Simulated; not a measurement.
# Y2As2O8, PBE: a self-consistent calculation at fixed positions

Program: an electronic-structure code (development build), plane waves with its own PAW datasets. The cell matches entry 1010919 of the Crystallography Open Database, at 1.037 times its volume per atom.

## Input

Lengths are in Å, energies in eV and positions fractional. Keys for the starting density, mixing and convergence are left out.

```yaml
crystal:
  lattice:
    - [-3.486793, 3.486793, 3.172527]
    - [3.486793, -3.486793, 3.172527]
    - [3.486793, 3.486793, -3.172527]
  atoms:
    - { symbol: "Y", position: [0.0, 0.0, 0.0] }
    - { symbol: "Y", position: [0.75, 0.25, 0.5] }
    - { symbol: As, position: [0.5, 0.5, 0.0] }
    - { symbol: As, position: [0.25, 0.75, 0.5] }
    - { symbol: O, position: [0.477, 0.301, 0.176] }
    - { symbol: O, position: [0.051, 0.375, 0.324] }
    - { symbol: O, position: [0.125, 0.301, 0.824] }
    - { symbol: O, position: [0.051, 0.727, 0.676] }
    - { symbol: O, position: [0.273, 0.949, 0.324] }
    - { symbol: O, position: [0.699, 0.523, 0.824] }
    - { symbol: O, position: [0.625, 0.949, 0.676] }
    - { symbol: O, position: [0.699, 0.875, 0.176] }
kpoints:
  mp_grid: { grid: [4, 4, 4], shift: [0.5, 0.5, 0.5] }
magnetization:
  spin_polarized: false
scf:
  occupations: { method: fermi_dirac }
  lower_state_search: "off"
hamiltonian:
  pseudopotentials: { kind: paw }
  xc: pbe
basis:
  ecutwfc: 420
```

## Result

- Free energy: -21956.4850 eV per cell, -1829.7071 eV per atom (its zero depends on the PAW datasets)
- Energy extrapolated to zero smearing: -21956.4850 eV per cell
- Valence electrons: 100
- k-points at the start of the run: 11
- Spin: not polarised

Electrons near each atom are the smooth valence density's integral over a sphere (radii in Å: Y 1.40, As 1.40, O 0.95). The spheres may overlap, only waves up to 11 Å⁻¹ are summed, and the values aren't ionic charges.

| Atom | Electrons |
|---|---|
| Y 1 | 9.13 |
| Y 2 | 9.13 |
| As 3 | 15.89 |
| As 4 | 15.89 |
| O 5 | 5.77 |
| O 6 | 5.77 |
| O 7 | 5.77 |
| O 8 | 5.77 |
| O 9 | 5.77 |
| O 10 | 5.77 |
| O 11 | 5.77 |
| O 12 | 5.77 |

Long-wave Fourier components of the smooth valence density, as its integral over the cell times exp(-iG·r), in electrons:

| h k l | d, Å | Re | Im |
|---|---|---|---|
| 1 0 0 | 4.693 | -3.69 | -3.69 |
| 0 1 0 | 4.693 | -3.69 | 3.69 |
| 0 1 -1 | 4.693 | -3.69 | -3.69 |
| 1 0 -1 | 4.693 | -3.69 | 3.69 |
| 1 -1 1 | 3.487 | 41.4 | 0.00 |
| 1 -1 -1 | 3.487 | 41.4 | 0.00 |
| 0 1 1 | 2.799 | -12.6 | -12.6 |
| 0 1 -2 | 2.799 | -12.6 | 12.6 |
| 1 0 1 | 2.799 | -12.6 | 12.6 |
| 1 0 -2 | 2.799 | -12.6 | -12.6 |
| 1 -2 1 | 2.799 | -12.6 | -12.6 |
| 2 -1 0 | 2.799 | -12.6 | 12.6 |
| 1 -2 0 | 2.799 | -12.6 | 12.6 |
| 2 -1 -1 | 2.799 | -12.6 | -12.6 |

This state isn't known to be the ground state.
